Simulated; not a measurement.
# LuFe2O4, PBE +U: a self-consistent calculation at fixed positions

Program: an electronic-structure code (development build), plane waves with its own PAW datasets. The cell is strained, with displaced atoms. It was generated, and needn't be a real material.

## Input

Lengths are in Å, energies in eV and positions fractional. Keys for the starting density, mixing and convergence are left out.

```yaml
crystal:
  lattice:
    - [3.441376, 0.066842, 0.03519]
    - [-1.662801, 3.054361, 0.00335]
    - [0.047596, -1.999284, 8.663905]
  atoms:
    - { symbol: Lu, position: [0.032771, 0.007702, 0.993138] }
    - { symbol: Fe, position: [0.267454, 0.425303, 0.643311] }
    - { symbol: Fe, position: [0.845802, 0.56157, 0.340444] }
    - { symbol: O, position: [0.098713, 0.247536, 0.389426] }
    - { symbol: O, position: [0.854583, 0.761352, 0.643346] }
    - { symbol: O, position: [0.28255, 0.571211, 0.868298] }
    - { symbol: O, position: [0.722637, 0.416548, 0.118234] }
kpoints:
  mp_grid: { grid: [6, 6, 2], shift: [0.0, 0.5, 0.5] }
magnetization:
  spin_polarized: true
scf:
  occupations: { method: fermi_dirac }
hamiltonian:
  pseudopotentials: { kind: paw }
  xc: pbe
  hubbard:
    projectors: all-electron-ortho-atomic
    sites: [{ species: Fe, l: d, u: 2.91, j: 0.64 }]
basis:
  ecutwfc: 420
```

## Result

- Free energy: -25964.2860 eV per cell, -3709.1837 eV per atom (its zero depends on the PAW datasets)
- Energy extrapolated to zero smearing: -25964.2532 eV per cell
- Valence electrons: 81
- k-points at the start of the run: 36
- Spin: collinear
- Total spin moment of the cell: about 0.3 μB

Electrons near each atom are the smooth valence density's integral over a sphere (radii in Å: Lu 1.40, Fe 1.40, O 0.95). The spheres may overlap, only waves up to 11 Å⁻¹ are summed, and the values aren't ionic charges. The spin moments are the program's own, from other spheres that don't overlap.

| Atom | Electrons | Spin moment, μB |
|---|---|---|
| Lu 1 | 22.98 | 0.00 |
| Fe 2 | 15.70 | 3.48 |
| Fe 3 | 15.74 | -3.26 |
| O 4 | 5.70 | -0.16 |
| O 5 | 5.69 | 0.27 |
| O 6 | 5.74 | 0.10 |
| O 7 | 5.73 | -0.08 |

Long-wave Fourier components of the smooth valence density, as its integral over the cell times exp(-iG·r), in electrons:

| h k l | d, Å | Re | Im |
|---|---|---|---|
| 0 0 1 | 8.676 | 6.11 | 1.31 |
| 0 0 2 | 4.338 | 11.4 | 1.00 |
| 0 1 -1 | 3.060 | 25.2 | -1.19 |
| 1 0 0 | 3.042 | 26.9 | -4.43 |
| 0 1 0 | 3.011 | -10.9 | -1.97 |
| 1 0 -1 | 2.957 | -9.99 | 4.39 |
| 1 -1 0 | 2.934 | 24.1 | -2.99 |
| 0 0 3 | 2.892 | 37.6 | 2.63 |
| 1 -1 1 | 2.890 | -10.0 | 4.98 |
| 1 0 1 | 2.790 | 25.8 | -7.15 |
| 0 1 -2 | 2.774 | 26.6 | -4.77 |
| 1 -1 -1 | 2.681 | 24.9 | -12.2 |
| 0 1 1 | 2.670 | 20.0 | 1.76 |
| 1 0 -2 | 2.607 | 17.1 | -13.4 |

This state isn't known to be the ground state.
